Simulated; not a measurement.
# GdCuMn3, HSE06: a self-consistent calculation at fixed positions

Program: an electronic-structure code (development build), plane waves with its own PAW datasets. The cell is a known structure type with other elements put in, at an estimated volume. It was generated, and needn't be a real material.

## Input

Lengths are in Å, energies in eV and positions fractional. Keys for the starting density, mixing and convergence are left out.

```yaml
crystal:
  lattice:
    - [0.0, 3.922764, 0.0]
    - [3.922764, 0.0, 0.0]
    - [1.961382, 1.961382, -5.015452]
  atoms:
    - { symbol: Gd, position: [0.11609, 0.11609, 0.76782], spin: 7.0 }
    - { symbol: Cu, position: [0.5141, 0.5141, 0.9718], spin: 1.0 }
    - { symbol: Mn, position: [0.86627, 0.36627, 0.26746], spin: 4.5 }
    - { symbol: Mn, position: [0.36627, 0.86627, 0.26746], spin: 4.5 }
    - { symbol: Mn, position: [0.7359, 0.7359, 0.5282], spin: 4.5 }
kpoints:
  mp_grid: { grid: [5, 5, 4], shift: [0, 0, 0] }
magnetization:
  spin_polarized: true
scf:
  occupations: { method: gaussian, width: 0.2968 }
hamiltonian:
  pseudopotentials: { kind: paw }
  xc: hse06
basis:
  ecutwfc: 420
```

## Result

- Free energy: -27651.1323 eV per cell, -5530.2265 eV per atom (its zero depends on the PAW datasets)
- Energy extrapolated to zero smearing: -27651.0855 eV per cell
- Valence electrons: 82
- k-points at the start of the run: 33
- Spin: collinear
- Total spin moment of the cell: about 3.8 μB

Electrons near each atom are the smooth valence density's integral over a sphere (radii in Å: Gd 1.40, Cu 1.40, Mn 1.40). The spheres may overlap, only waves up to 11 Å⁻¹ are summed, and the values aren't ionic charges. The spin moments are the program's own, from other spheres that don't overlap.

| Atom | Electrons | Spin moment, μB |
|---|---|---|
| Gd 1 | 15.79 | 7.25 |
| Cu 2 | 19.09 | -0.02 |
| Mn 3 | 14.59 | -3.67 |
| Mn 4 | 14.59 | -3.67 |
| Mn 5 | 14.88 | 3.44 |

Long-wave Fourier components of the smooth valence density, as its integral over the cell times exp(-iG·r), in electrons:

| h k l | d, Å | Re | Im |
|---|---|---|---|
| 0 0 1 | 5.016 | 2.90 | -6.11 |
| 0 1 0 | 3.653 | -7.73 | 4.81 |
| 0 1 1 | 3.653 | -7.72 | -4.81 |
| 1 0 0 | 3.653 | -7.73 | 4.81 |
| 1 0 1 | 3.653 | -7.72 | -4.81 |
| 1 1 1 | 2.774 | 13.8 | 0.00 |
| 1 -1 0 | 2.774 | 13.8 | 0.00 |
| 0 1 2 | 2.545 | -15.7 | 12.6 |
| 0 1 -1 | 2.545 | -15.7 | -12.6 |
| 1 0 2 | 2.545 | -15.7 | 12.6 |
| 1 0 -1 | 2.545 | -15.7 | -12.6 |
| 0 0 2 | 2.508 | -5.26 | 7.52 |
| 1 1 0 | 2.427 | 6.99 | -29.9 |
| 1 1 2 | 2.427 | 6.99 | 29.9 |

This state isn't known to be the ground state.
